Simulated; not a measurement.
# Al2K2Sb2, a composed functional: a self-consistent calculation at fixed positions

Program: an electronic-structure code (development build), plane waves with its own PAW datasets. The cell is a known structure type with other elements put in, at an estimated volume. It was generated, and needn't be a real material.

## Input

Lengths are in Å, energies in eV and positions fractional. Keys for the starting density, mixing and convergence are left out.

```yaml
crystal:
  lattice:
    - [4.783915, 0.0, 0.0]
    - [0.0, 4.783915, 0.0]
    - [0.0, 0.0, 8.154129]
  atoms:
    - { symbol: Al, position: [0.0, 0.0, 0.0] }
    - { symbol: Al, position: [0.5, 0.5, 0.0] }
    - { symbol: K, position: [0.5, 0.0, 0.6456] }
    - { symbol: K, position: [0.0, 0.5, 0.3544] }
    - { symbol: Sb, position: [0.5, 0.0, 0.2001] }
    - { symbol: Sb, position: [0.0, 0.5, 0.7999] }
kpoints:
  mp_grid: { grid: [4, 4, 3], shift: [0.0, 0.0, 0.0] }
magnetization:
  spin_polarized: false
scf:
  occupations: { method: fermi_dirac }
  lower_state_search: "off"
hamiltonian:
  pseudopotentials: { kind: paw }
  xc: { exchange: rpbe, correlation: lyp }
basis:
  ecutwfc: 420
```

## Result

- Free energy: -17148.7528 eV per cell, -2858.1255 eV per atom (its zero depends on the PAW datasets)
- Energy extrapolated to zero smearing: -17148.6803 eV per cell
- Valence electrons: 54
- k-points at the start of the run: 12
- Spin: not polarised

Electrons near each atom are the smooth valence density's integral over a sphere (radii in Å: Al 1.40, K 1.40, Sb 1.40). The spheres may overlap, only waves up to 11 Å⁻¹ are summed, and the values aren't ionic charges.

| Atom | Electrons |
|---|---|
| Al 1 | 1.89 |
| Al 2 | 1.89 |
| K 3 | 7.85 |
| K 4 | 7.85 |
| Sb 5 | 13.18 |
| Sb 6 | 13.18 |

Long-wave Fourier components of the smooth valence density, as its integral over the cell times exp(-iG·r), in electrons:

| h k l | d, Å | Re | Im |
|---|---|---|---|
| 0 0 1 | 8.154 | 3.58 | 0.00 |
| 0 1 1 | 4.126 | 0.00 | -11.2 |
| 0 1 -1 | 4.126 | 0.00 | 11.2 |
| 1 0 1 | 4.126 | 0.00 | 11.2 |
| 1 0 -1 | 4.126 | 0.00 | -11.2 |
| 0 0 2 | 4.077 | -18.9 | 0.00 |
| 1 1 0 | 3.383 | -29.1 | 0.00 |
| 1 -1 0 | 3.383 | -29.1 | 0.00 |
| 1 1 1 | 3.124 | 1.97 | 0.00 |
| 1 1 -1 | 3.124 | 1.97 | 0.00 |
| 1 -1 1 | 3.124 | 1.97 | 0.00 |
| 1 -1 -1 | 3.124 | 1.97 | 0.00 |
| 0 1 2 | 3.103 | 0.00 | -20.7 |
| 0 1 -2 | 3.103 | 0.00 | 20.7 |

This state isn't known to be the ground state.
